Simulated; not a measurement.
# Pd2Cs4I12, a composed functional: a self-consistent calculation at fixed positions

Program: an electronic-structure code (development build), plane waves with its own PAW datasets. The cell is strained, with displaced atoms. It was generated, and needn't be a real material.

## Input

Lengths are in Å, energies in eV and positions fractional. Keys for the starting density, mixing and convergence are left out.

```yaml
crystal:
  lattice:
    - [-5.699041, 11.608809, 5.570301]
    - [5.67475, -0.063618, 5.673246]
    - [5.646255, 5.795573, -0.035123]
  atoms:
    - { symbol: Pd, position: [0.00796, 0.997535, 0.042003] }
    - { symbol: Pd, position: [0.500591, 0.535493, 0.985083] }
    - { symbol: Cs, position: [0.135989, 0.34782, 0.24734] }
    - { symbol: Cs, position: [0.624865, 0.895699, 0.243813] }
    - { symbol: Cs, position: [0.391153, 0.149101, 0.717864] }
    - { symbol: Cs, position: [0.870991, 0.634177, 0.768891] }
    - { symbol: I, position: [0.387299, 0.629097, 0.254357] }
    - { symbol: I, position: [0.888736, 0.156063, 0.213811] }
    - { symbol: I, position: [0.116023, 0.861106, 0.281267] }
    - { symbol: I, position: [0.601548, 0.380968, 0.237053] }
    - { symbol: I, position: [0.127476, 0.885093, 0.777743] }
    - { symbol: I, position: [0.620673, 0.371308, 0.751688] }
    - { symbol: I, position: [0.390808, 0.633612, 0.761986] }
    - { symbol: I, position: [0.893524, 0.096033, 0.758293] }
    - { symbol: I, position: [0.124146, 0.364468, 0.751315] }
    - { symbol: I, position: [0.605063, 0.855772, 0.775441] }
    - { symbol: I, position: [0.388207, 0.127428, 0.231359] }
    - { symbol: I, position: [0.868822, 0.609204, 0.279956] }
kpoints:
  mp_grid: { grid: [2, 3, 3], shift: [0.5, 0.5, 0.5] }
magnetization:
  spin_polarized: false
scf:
  occupations: { method: fermi_dirac, width: 0.0218 }
  lower_state_search: "off"
hamiltonian:
  pseudopotentials: { kind: paw }
  xc: { exchange: r2scan, correlation: pbesol }
basis:
  ecutwfc: 500
```

## Result

- Free energy: -127241.1134 eV per cell, -7068.9507 eV per atom (its zero depends on the PAW datasets)
- Energy extrapolated to zero smearing: -127241.1129 eV per cell
- Valence electrons: 276
- k-points at the start of the run: 9
- Spin: not polarised

Electrons near each atom are the smooth valence density's integral over a sphere (radii in Å: Pd 1.40, Cs 1.40, I 1.40). The spheres may overlap, only waves up to 11 Å⁻¹ are summed, and the values aren't ionic charges.

| Atom | Electrons |
|---|---|
| Pd 1 | 17.10 |
| Pd 2 | 17.36 |
| Cs 3 | 6.69 |
| Cs 4 | 6.69 |
| Cs 5 | 6.70 |
| Cs 6 | 6.69 |
| I 7 | 15.07 |
| I 8 | 15.11 |
| I 9 | 15.09 |
| I 10 | 15.12 |
| I 11 | 15.06 |
| I 12 | 15.05 |
| I 13 | 15.13 |
| I 14 | 15.05 |
| I 15 | 15.05 |
| I 16 | 15.19 |
| I 17 | 15.07 |
| I 18 | 15.03 |

Long-wave Fourier components of the smooth valence density, as its integral over the cell times exp(-iG·r), in electrons:

| h k l | d, Å | Re | Im |
|---|---|---|---|
| 1 0 0 | 13.149 | -4.99 | -2.46 |
| 1 0 1 | 6.993 | -2.22 | -2.58 |
| 0 1 0 | 6.885 | -0.46 | 2.62 |
| 0 1 1 | 6.833 | -0.20 | -0.50 |
| 1 -1 0 | 6.653 | 40.0 | 1.61 |
| 0 0 1 | 6.609 | 39.1 | -2.27 |
| 2 0 0 | 6.574 | 55.4 | -1.87 |
| 1 1 1 | 6.557 | 38.4 | -7.07 |
| 2 0 1 | 5.815 | 64.2 | -4.53 |
| 1 -1 -1 | 5.667 | 62.7 | 6.02 |
| 1 1 0 | 5.665 | 62.9 | -10.8 |
| 2 -1 0 | 5.296 | 4.06 | -4.01 |
| 2 1 1 | 5.222 | -6.12 | -3.85 |
| 1 0 -1 | 5.205 | -3.48 | 6.31 |

This state isn't known to be the ground state.
